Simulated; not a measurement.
# O8TaRb3, r2SCAN: a self-consistent calculation at fixed positions

Program: an electronic-structure code (development build), plane waves with its own PAW datasets. The cell is strained, with displaced atoms. It was generated, and needn't be a real material.

## Input

Lengths are in Å, energies in eV and positions fractional. Keys for the starting density, mixing and convergence are left out.

```yaml
crystal:
  lattice:
    - [-3.518166, 3.519782, 4.021841]
    - [3.516017, -3.515542, 4.016251]
    - [3.51803, 3.515407, -4.018131]
  atoms:
    - { symbol: O, position: [0.359666, 0.353474, 0.274951] }
    - { symbol: O, position: [0.651835, 0.938403, 0.007487] }
    - { symbol: O, position: [0.059499, 0.065678, 0.714037] }
    - { symbol: O, position: [0.92469, 0.649637, 0.001101] }
    - { symbol: Ta, position: [0.006124, 0.997292, 0.007479] }
    - { symbol: Rb, position: [0.507601, 0.510633, 0.009727] }
    - { symbol: O, position: [0.273618, 0.269086, 0.426731] }
    - { symbol: O, position: [0.723229, 0.153986, 0.996127] }
    - { symbol: O, position: [0.850335, 0.856002, 0.582134] }
    - { symbol: O, position: [0.143398, 0.725093, 0.982146] }
    - { symbol: Rb, position: [0.743756, 0.239177, 0.492566] }
    - { symbol: Rb, position: [0.23699, 0.750489, 0.48314] }
kpoints:
  mp_grid: { grid: [4, 4, 4], shift: [0.5, 0.5, 0.5] }
magnetization:
  spin_polarized: false
scf:
  occupations: { method: fermi_dirac }
  lower_state_search: "off"
hamiltonian:
  pseudopotentials: { kind: paw }
  xc: r2scan
basis:
  ecutwfc: 500
```

## Result

- Free energy: -24322.1560 eV per cell, -2026.8463 eV per atom (its zero depends on the PAW datasets)
- Energy extrapolated to zero smearing: -24322.1560 eV per cell
- Valence electrons: 88
- k-points at the start of the run: 32
- Spin: not polarised

Electrons near each atom are the smooth valence density's integral over a sphere (radii in Å: O 0.95, Ta 1.40, Rb 1.40). The spheres may overlap, only waves up to 11 Å⁻¹ are summed, and the values aren't ionic charges.

| Atom | Electrons |
|---|---|
| O 1 | 5.65 |
| O 2 | 5.78 |
| O 3 | 5.91 |
| O 4 | 5.73 |
| Ta 5 | 11.09 |
| Rb 6 | 7.50 |
| O 7 | 5.65 |
| O 8 | 5.77 |
| O 9 | 5.91 |
| O 10 | 5.72 |
| Rb 11 | 7.52 |
| Rb 12 | 7.51 |

Long-wave Fourier components of the smooth valence density, as the integral over the cell of the density times exp(-iG·r), in electrons:

| h k l | d, Å | Re | Im |
|---|---|---|---|
| 1 0 0 | 5.297 | 11.5 | 0.86 |
| 1 0 -1 | 5.295 | 10.9 | -0.64 |
| 0 1 0 | 5.292 | 12.1 | 0.29 |
| 0 1 -1 | 5.291 | 10.4 | 0.42 |
| 1 -1 0 | 4.974 | 13.0 | -1.16 |
| 0 0 1 | 4.974 | 13.0 | -1.17 |
| 1 1 -1 | 4.019 | -0.40 | -0.28 |
| 1 -1 1 | 3.518 | 1.63 | -0.68 |
| 1 -1 -1 | 3.517 | 1.95 | -0.23 |
| 2 0 -1 | 3.128 | 13.9 | -16.3 |
| 1 1 0 | 3.127 | 14.7 | 17.6 |
| 1 1 -2 | 3.126 | 13.6 | 15.1 |
| 0 2 -1 | 3.124 | 13.8 | -16.0 |
| 2 -1 0 | 2.931 | -2.23 | -15.7 |

This state isn't known to be the ground state.
